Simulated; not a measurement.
# B4Ru2, HSE06: a self-consistent calculation at fixed positions

Program: an electronic-structure code (development build), plane waves with its own PAW datasets. The cell is strained, with displaced atoms. It was generated, and needn't be a real material.

## Input

Lengths are in Å, energies in eV and positions fractional. Keys for the starting density, mixing and convergence are left out.

```yaml
crystal:
  lattice:
    - [4.746287, -0.043913, -0.015838]
    - [-0.027085, 2.895749, 0.013888]
    - [-0.013792, 0.019608, 4.099513]
  atoms:
    - { symbol: B, position: [0.045645, 0.187342, 0.651463] }
    - { symbol: B, position: [0.451045, 0.252937, 0.640689] }
    - { symbol: B, position: [0.557933, 0.744518, 0.415909] }
    - { symbol: B, position: [0.939953, 0.711629, 0.321037] }
    - { symbol: Ru, position: [0.251163, 0.169667, 0.226252] }
    - { symbol: Ru, position: [0.71513, 0.84698, 0.857872] }
kpoints:
  mp_grid: { grid: [3, 4, 3], shift: [0, 0, 0] }
magnetization:
  spin_polarized: false
scf:
  occupations: { method: methfessel_paxton, width: 0.0323 }
hamiltonian:
  pseudopotentials: { kind: paw }
  xc: hse06
basis:
  ecutwfc: 420
```

## Result

The hybrid ran on the mesh above. Its free energy and density were then corrected to a 4×6×5 mesh, by adding the change that a PBE run showed between the two meshes.

- Free energy: -12384.4788 eV per cell, -2064.0798 eV per atom (its zero depends on the PAW datasets)
- Valence electrons: 44
- k-points at the start of the run: 19
- Spin: not polarised

Electrons near each atom are the smooth valence density's integral over a sphere (radii in Å: B 1.15, Ru 1.40). The spheres may overlap, only waves up to 11 Å⁻¹ are summed, and the values aren't ionic charges.

| Atom | Electrons |
|---|---|
| B 1 | 3.12 |
| B 2 | 3.66 |
| B 3 | 3.53 |
| B 4 | 3.16 |
| Ru 5 | 16.00 |
| Ru 6 | 15.90 |

Long-wave Fourier components of the smooth valence density, as its integral over the cell times exp(-iG·r), in electrons:

| h k l | d, Å | Re | Im |
|---|---|---|---|
| 1 0 0 | 4.746 | -2.94 | 0.00 |
| 0 0 1 | 4.099 | 4.36 | -2.15 |
| 1 0 -1 | 3.112 | 15.4 | 6.63 |
| 1 0 1 | 3.092 | -16.6 | 2.34 |
| 0 1 0 | 2.895 | 10.1 | -0.42 |
| 1 -1 0 | 2.492 | 13.6 | 1.72 |
| 1 1 0 | 2.451 | -14.9 | -0.86 |
| 0 1 1 | 2.376 | -5.72 | 3.06 |
| 2 0 0 | 2.373 | -11.5 | -3.05 |
| 0 1 -1 | 2.354 | 11.7 | 2.55 |
| 1 -1 -1 | 2.141 | 9.79 | 4.25 |
| 1 -1 1 | 2.119 | -4.08 | 0.42 |
| 1 1 1 | 2.108 | -8.64 | 2.59 |
| 1 1 -1 | 2.100 | 0.73 | 0.10 |

This state isn't known to be the ground state.
